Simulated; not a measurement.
# RhNb, PBE: a self-consistent calculation at fixed positions

Program: an electronic-structure code (development build), plane waves with its own PAW datasets. The cell matches entry 2310202 of the Crystallography Open Database, at 0.994 times its volume per atom.

## Input

Lengths are in Å, energies in eV and positions fractional. Keys for the starting density, mixing and convergence are left out.

```yaml
crystal:
  lattice:
    - [2.83600098, 0.0, 0.0]
    - [0.0, 2.83600098, 0.0]
    - [0.0, 0.0, 3.80095979]
  atoms:
    - { symbol: Rh, position: [0.5, 0.5, 0.5], spin: 1, spin_axis: [0.78176, 0.57534, 0.24047] }
    - { symbol: Nb, position: [0.0, 0.0, 0.0], spin: 1, spin_axis: [0.48105, -0.79775, 0.36358] }
kpoints:
  mp_grid: { grid: [6, 6, 5], shift: [0.0, 0.0, 0.0] }
magnetization:
  noncollinear: true
  spin_orbit: false
scf:
  occupations: { method: fermi_dirac }
hamiltonian:
  pseudopotentials: { kind: paw }
  xc: pbe
basis:
  ecutwfc: 420
```

## Result

- Free energy: -10955.9921 eV per cell, -5477.9960 eV per atom (its zero depends on the PAW datasets)
- Energy extrapolated to zero smearing: -10955.9576 eV per cell
- Valence electrons: 30
- k-points at the start of the run: 30
- Spin: spinor wavefunctions, with every site's spin moment under 0.01 μB

Electrons near each atom are the smooth valence density's integral over a sphere (radii in Å: Rh 1.40, Nb 1.40). The spheres may overlap, only waves up to 11 Å⁻¹ are summed, and the values aren't ionic charges.

| Atom | Electrons |
|---|---|
| Rh 1 | 16.53 |
| Nb 2 | 11.56 |

Long-wave Fourier components of the smooth valence density, as its integral over the cell times exp(-iG·r), in electrons:

| h k l | d, Å | Re | Im |
|---|---|---|---|
| 0 0 1 | 3.801 | -4.12 | 0.00 |
| 0 1 0 | 2.836 | -3.86 | 0.00 |
| 1 0 0 | 2.836 | -3.86 | 0.00 |
| 0 1 1 | 2.273 | 12.6 | 0.00 |
| 0 1 -1 | 2.273 | 12.6 | 0.00 |
| 1 0 1 | 2.273 | 12.6 | 0.00 |
| 1 0 -1 | 2.273 | 12.6 | 0.00 |
| 1 1 0 | 2.005 | 10.3 | 0.00 |
| 1 -1 0 | 2.005 | 10.3 | 0.00 |
| 0 0 2 | 1.901 | 9.47 | 0.00 |
| 1 1 1 | 1.774 | -2.54 | 0.00 |
| 1 1 -1 | 1.774 | -2.54 | 0.00 |
| 1 -1 1 | 1.774 | -2.54 | 0.00 |
| 1 -1 -1 | 1.774 | -2.54 | 0.00 |

This state isn't known to be the ground state.
